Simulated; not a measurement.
# Ca6Ge2O2, r2SCAN: a self-consistent calculation at fixed positions

Program: an electronic-structure code (development build), plane waves with its own PAW datasets. The cell is a known structure type with other elements put in, then strained and with its atoms displaced. It was generated, and needn't be a real material.

## Input

Lengths are in Å, energies in eV and positions fractional. Keys for the starting density, mixing and convergence are left out.

```yaml
crystal:
  lattice:
    - [0.074746, 6.991109, -0.034673]
    - [6.731633, 0.074746, 0.1726]
    - [3.281141, 3.557446, -4.769282]
  atoms:
    - { symbol: Ca, position: [0.264249, 0.21252, 0.512549] }
    - { symbol: Ca, position: [0.781634, 0.733516, 0.460597] }
    - { symbol: Ca, position: [0.266485, 0.249861, 0.929897] }
    - { symbol: Ca, position: [0.250084, 0.7255, 0.01433] }
    - { symbol: Ca, position: [0.768161, 0.746294, 0.047283] }
    - { symbol: Ca, position: [0.76922, 0.234232, 0.962897] }
    - { symbol: Ge, position: [0.255311, 0.779225, 0.497581] }
    - { symbol: Ge, position: [0.749366, 0.252314, 0.50045] }
    - { symbol: O, position: [0.002138, 0.034045, 0.996464] }
    - { symbol: O, position: [0.567392, 0.537273, 0.949149] }
kpoints:
  mp_grid: { grid: [3, 3, 4], shift: [0.5, 0.0, 0.5] }
magnetization:
  spin_polarized: false
scf:
  occupations: { method: methfessel_paxton, width: 0.1132 }
  lower_state_search: "off"
hamiltonian:
  pseudopotentials: { kind: paw }
  xc: r2scan
basis:
  ecutwfc: 500
```

## Result

- Free energy: -20682.4497 eV per cell, -2068.2450 eV per atom (its zero depends on the PAW datasets)
- Energy extrapolated to zero smearing: -20682.4497 eV per cell
- Valence electrons: 100
- k-points at the start of the run: 18
- Spin: not polarised

Electrons near each atom are the smooth valence density's integral over a sphere (radii in Å: Ca 1.40, Ge 1.40, O 0.95). The spheres may overlap, only waves up to 11 Å⁻¹ are summed, and the values aren't ionic charges.

| Atom | Electrons |
|---|---|
| Ca 1 | 8.47 |
| Ca 2 | 8.53 |
| Ca 3 | 8.60 |
| Ca 4 | 8.41 |
| Ca 5 | 8.50 |
| Ca 6 | 8.58 |
| Ge 7 | 12.82 |
| Ge 8 | 12.85 |
| O 9 | 5.80 |
| O 10 | 5.60 |

Long-wave Fourier components of the smooth valence density, as the integral over the cell of the density times exp(-iG·r), in electrons:

| h k l | d, Å | Re | Im |
|---|---|---|---|
| 1 0 1 | 5.694 | 6.26 | 0.32 |
| 0 1 0 | 5.657 | 2.49 | 0.02 |
| 1 0 0 | 5.635 | 1.88 | 2.18 |
| 0 1 1 | 5.393 | 7.11 | -0.18 |
| 1 1 1 | 4.900 | 2.38 | 3.75 |
| 0 0 1 | 4.833 | 0.53 | 2.55 |
| 1 -1 0 | 4.793 | 1.22 | -5.66 |
| 2 0 1 | 3.495 | 18.7 | -3.27 |
| 1 1 0 | 3.493 | 17.3 | -4.94 |
| 1 -1 1 | 3.480 | 18.1 | 7.37 |
| 1 1 2 | 3.391 | 21.1 | -3.40 |
| 0 2 1 | 3.362 | 17.5 | -6.65 |
| 1 -1 -1 | 3.331 | 18.1 | 5.62 |
| 2 1 1 | 2.990 | -0.74 | 2.50 |

This state isn't known to be the ground state.
